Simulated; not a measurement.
# N2Cu6, a composed functional +U: a self-consistent calculation at fixed positions

Program: an electronic-structure code (development build), plane waves with its own PAW datasets. The cell is strained, with displaced atoms. It was generated, and needn't be a real material.

## Input

Lengths are in Å, energies in eV and positions fractional. Keys for the starting density, mixing and convergence are left out.

```yaml
crystal:
  lattice:
    - [3.910884, -0.034228, -3.884452]
    - [0.030937, 3.802606, 0.065165]
    - [3.951765, 0.096102, 3.925333]
  atoms:
    - { symbol: "N", position: [0.957404, 0.022371, 0.98717] }
    - { symbol: "N", position: [0.512774, 0.940213, 0.499415] }
    - { symbol: Cu, position: [0.247352, 0.992599, 0.278672] }
    - { symbol: Cu, position: [0.728852, 0.037911, 0.729935] }
    - { symbol: Cu, position: [0.004343, 0.534945, 0.964771] }
    - { symbol: Cu, position: [0.466993, 0.52651, 0.483443] }
    - { symbol: Cu, position: [0.250282, 0.014209, 0.767993] }
    - { symbol: Cu, position: [0.751868, 0.9748, 0.249252] }
kpoints:
  mp_grid: { grid: [3, 5, 3], shift: [0.0, 0.0, 0.5] }
magnetization:
  spin_polarized: false
scf:
  occupations: { method: fermi_dirac }
  lower_state_search: "off"
hamiltonian:
  pseudopotentials: { kind: paw }
  xc: { exchange: r2scan, correlation: pbesol }
  hubbard:
    projectors: all-electron-ortho-atomic
    sites: [{ species: Cu, l: d, u_eff: 5.56 }]
basis:
  ecutwfc: 500
```

## Result

- Free energy: -40579.9311 eV per cell, -5072.4914 eV per atom (its zero depends on the PAW datasets)
- Energy extrapolated to zero smearing: -40579.9310 eV per cell
- Valence electrons: 124
- k-points at the start of the run: 23
- Spin: not polarised

Electrons near each atom are the smooth valence density's integral over a sphere (radii in Å: N 1.02, Cu 1.40). The spheres may overlap, only waves up to 11 Å⁻¹ are summed, and the values aren't ionic charges.

| Atom | Electrons |
|---|---|
| N 1 | 5.01 |
| N 2 | 5.36 |
| Cu 3 | 18.64 |
| Cu 4 | 19.13 |
| Cu 5 | 18.94 |
| Cu 6 | 19.53 |
| Cu 7 | 18.63 |
| Cu 8 | 19.04 |

Eigenvalues of the Hubbard occupation matrices (for one spin):

- Cu 3 3d: 0.94 0.99 1.00 1.00 1.00
- Cu 4 3d: 0.90 0.99 0.99 0.99 1.00
- Cu 5 3d: 0.91 0.99 0.99 0.99 1.00
- Cu 6 3d: 0.90 0.99 0.99 0.99 1.00
- Cu 7 3d: 0.93 0.99 1.00 1.00 1.00
- Cu 8 3d: 0.90 0.99 0.99 1.00 1.00

Long-wave Fourier components of the smooth valence density, as its integral over the cell times exp(-iG·r), in electrons:

| h k l | d, Å | Re | Im |
|---|---|---|---|
| 0 0 1 | 5.567 | -3.58 | 2.40 |
| 1 0 0 | 5.512 | -1.60 | -2.64 |
| 1 0 1 | 3.931 | 39.5 | 5.65 |
| 1 0 -1 | 3.903 | 39.2 | -0.16 |
| 0 1 0 | 3.801 | 39.3 | 5.13 |
| 0 1 1 | 3.192 | 5.30 | -2.59 |
| 1 -1 0 | 3.148 | -2.75 | 4.42 |
| 1 1 0 | 3.110 | -0.47 | 3.50 |
| 0 1 -1 | 3.089 | -9.49 | 0.73 |
| 0 0 2 | 2.784 | -21.8 | 14.0 |
| 1 -1 -1 | 2.770 | -21.8 | 1.41 |
| 2 0 0 | 2.756 | -23.0 | 2.21 |
| 1 1 1 | 2.754 | -22.1 | 0.57 |
| 1 -1 1 | 2.711 | -17.7 | -18.3 |

This state isn't known to be the ground state.
